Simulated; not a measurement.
# Ga4Cl4H4, a composed functional: a self-consistent calculation at fixed positions

Program: an electronic-structure code (development build), plane waves with its own PAW datasets. The cell is a known structure type with other elements put in, at an estimated volume. It was generated, and needn't be a real material.

## Input

Lengths are in Å, energies in eV and positions fractional. Keys for the starting density, mixing and convergence are left out.

```yaml
crystal:
  lattice:
    - [5.136906, 0.0, 0.0]
    - [0.0, 12.698305, 0.0]
    - [0.0, 0.0, 3.583194]
  atoms:
    - { symbol: Ga, position: [0.0208, 0.3135, 0.0] }
    - { symbol: Ga, position: [0.9792, 0.6865, 0.0] }
    - { symbol: Ga, position: [0.5208, 0.1865, 0.5] }
    - { symbol: Ga, position: [0.4792, 0.8135, 0.5] }
    - { symbol: Cl, position: [0.2636, 0.428, 0.0] }
    - { symbol: Cl, position: [0.7364, 0.572, 0.0] }
    - { symbol: Cl, position: [0.7636, 0.072, 0.5] }
    - { symbol: Cl, position: [0.2364, 0.928, 0.5] }
    - { symbol: H, position: [0.245, 0.1563, 0.0] }
    - { symbol: H, position: [0.755, 0.8437, 0.0] }
    - { symbol: H, position: [0.745, 0.3437, 0.5] }
    - { symbol: H, position: [0.255, 0.6563, 0.5] }
kpoints:
  mp_grid: { grid: [4, 2, 5], shift: [0.5, 0.0, 0.0] }
magnetization:
  spin_polarized: false
scf:
  occupations: { method: fermi_dirac }
  lower_state_search: "off"
hamiltonian:
  pseudopotentials: { kind: paw }
  xc:
    exchange: { pbe: { weight: 1.0, kappa: 0.651, mu: 0.2168 } }
    correlation: { pbe: { weight: 1.0, beta: 0.069 } }
basis:
  ecutwfc: 420
```

## Result

- Free energy: -19483.0327 eV per cell, -1623.5861 eV per atom (its zero depends on the PAW datasets)
- Energy extrapolated to zero smearing: -19482.9708 eV per cell
- Valence electrons: 84
- k-points at the start of the run: 12
- Spin: not polarised

Electrons near each atom are the smooth valence density's integral over a sphere (radii in Å: Ga 1.40, Cl 1.28, H 0.66). The spheres may overlap, only waves up to 11 Å⁻¹ are summed, and the values aren't ionic charges.

| Atom | Electrons |
|---|---|
| Ga 1 | 12.25 |
| Ga 2 | 12.25 |
| Ga 3 | 12.25 |
| Ga 4 | 12.25 |
| Cl 5 | 6.44 |
| Cl 6 | 6.44 |
| Cl 7 | 6.44 |
| Cl 8 | 6.44 |
| H 9 | 0.51 |
| H 10 | 0.51 |
| H 11 | 0.51 |
| H 12 | 0.51 |

Long-wave Fourier components of the smooth valence density, as its integral over the cell times exp(-iG·r), in electrons:

| h k l | d, Å | Re | Im |
|---|---|---|---|
| 0 2 0 | 6.349 | -19.2 | 0.00 |
| 1 1 0 | 4.762 | -15.0 | 0.00 |
| 1 -1 0 | 4.762 | -15.0 | 0.00 |
| 1 2 0 | 3.994 | 15.9 | 0.00 |
| 1 -2 0 | 3.994 | -15.9 | 0.00 |
| 0 1 1 | 3.449 | -28.2 | 0.00 |
| 0 1 -1 | 3.449 | -28.2 | 0.00 |
| 1 3 0 | 3.267 | 34.6 | 0.00 |
| 1 -3 0 | 3.267 | 34.6 | 0.00 |
| 0 4 0 | 3.175 | -6.37 | 0.00 |
| 1 0 1 | 2.939 | 34.5 | 0.00 |
| 1 0 -1 | 2.939 | 34.5 | 0.00 |
| 1 1 1 | 2.863 | -12.0 | 0.00 |
| 1 1 -1 | 2.863 | -12.0 | 0.00 |

This state isn't known to be the ground state.
